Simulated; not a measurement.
# DyErCs2Cd2Se6, PBE: a self-consistent calculation at fixed positions

Program: an electronic-structure code (development build), plane waves with its own PAW datasets. The cell is a crystal's, with a point defect. It was generated, and needn't be a real material.

## Input

Lengths are in Å, energies in eV and positions fractional. Keys for the starting density, mixing and convergence are left out.

```yaml
crystal:
  lattice:
    - [4.259647, 0.000543, -0.030914]
    - [2.12881, -8.108213, -0.114788]
    - [0.080768, -0.139109, -11.065675]
  atoms:
    - { symbol: Dy, position: [0.971411, 0.035131, 0.008885] }
    - { symbol: Er, position: [0.967148, 0.005838, 0.472138] }
    - { symbol: Cs, position: [0.801315, 0.498816, 0.73914] }
    - { symbol: Cs, position: [0.220045, 0.520705, 0.247965] }
    - { symbol: Cd, position: [0.500882, 0.068721, 0.74927] }
    - { symbol: Cd, position: [0.527359, 0.906155, 0.254619] }
    - { symbol: Se, position: [0.412663, 0.238512, 0.970813] }
    - { symbol: Se, position: [0.641884, 0.746988, 0.423427] }
    - { symbol: Se, position: [0.560398, 0.76782, 0.043034] }
    - { symbol: Se, position: [0.420128, 0.220872, 0.55213] }
    - { symbol: Se, position: [0.074031, 0.879425, 0.717994] }
    - { symbol: Se, position: [0.010557, 0.118595, 0.267306] }
kpoints:
  mp_grid: { grid: [5, 3, 2], shift: [0.0, 0.0, 0.0] }
magnetization:
  spin_polarized: false
scf:
  occupations: { method: fermi_dirac }
  lower_state_search: "off"
hamiltonian:
  pseudopotentials: { kind: paw }
  xc: pbe
basis:
  ecutwfc: 420
```

## Result

- Free energy: -83365.5900 eV per cell, -6947.1325 eV per atom (its zero depends on the PAW datasets)
- Energy extrapolated to zero smearing: -83364.8850 eV per cell
- Valence electrons: 196
- k-points at the start of the run: 16
- Spin: not polarised

Electrons near each atom are the smooth valence density's integral over a sphere (radii in Å: Dy 1.40, Er 1.40, Cs 1.40, Cd 1.40, Se 1.40). The spheres may overlap, only waves up to 11 Å⁻¹ are summed, and the values aren't ionic charges.

| Atom | Electrons |
|---|---|
| Dy 1 | 17.87 |
| Er 2 | 20.09 |
| Cs 3 | 6.68 |
| Cs 4 | 6.70 |
| Cd 5 | 18.81 |
| Cd 6 | 19.08 |
| Se 7 | 15.08 |
| Se 8 | 15.23 |
| Se 9 | 14.96 |
| Se 10 | 15.11 |
| Se 11 | 15.02 |
| Se 12 | 15.24 |

Long-wave Fourier components of the smooth valence density, as its integral over the cell times exp(-iG·r), in electrons:

| h k l | d, Å | Re | Im |
|---|---|---|---|
| 0 0 1 | 11.062 | -5.86 | -8.49 |
| 0 1 0 | 8.107 | 83.3 | -0.90 |
| 0 1 1 | 6.618 | 11.3 | -6.49 |
| 0 1 -1 | 6.463 | -21.7 | -1.45 |
| 0 0 2 | 5.531 | 5.31 | 2.73 |
| 0 1 2 | 4.623 | -3.17 | -8.42 |
| 0 1 -2 | 4.517 | 1.89 | -12.5 |
| 1 0 0 | 4.120 | -15.5 | 4.09 |
| 1 1 0 | 4.119 | -9.15 | -1.99 |
| 0 2 0 | 4.053 | 7.72 | -10.3 |
| 1 1 1 | 3.886 | -29.2 | -4.67 |
| 1 0 1 | 3.871 | -0.95 | -8.40 |
| 1 0 -1 | 3.851 | -17.4 | -1.36 |
| 0 2 1 | 3.837 | -3.85 | 2.31 |

This state isn't known to be the ground state.
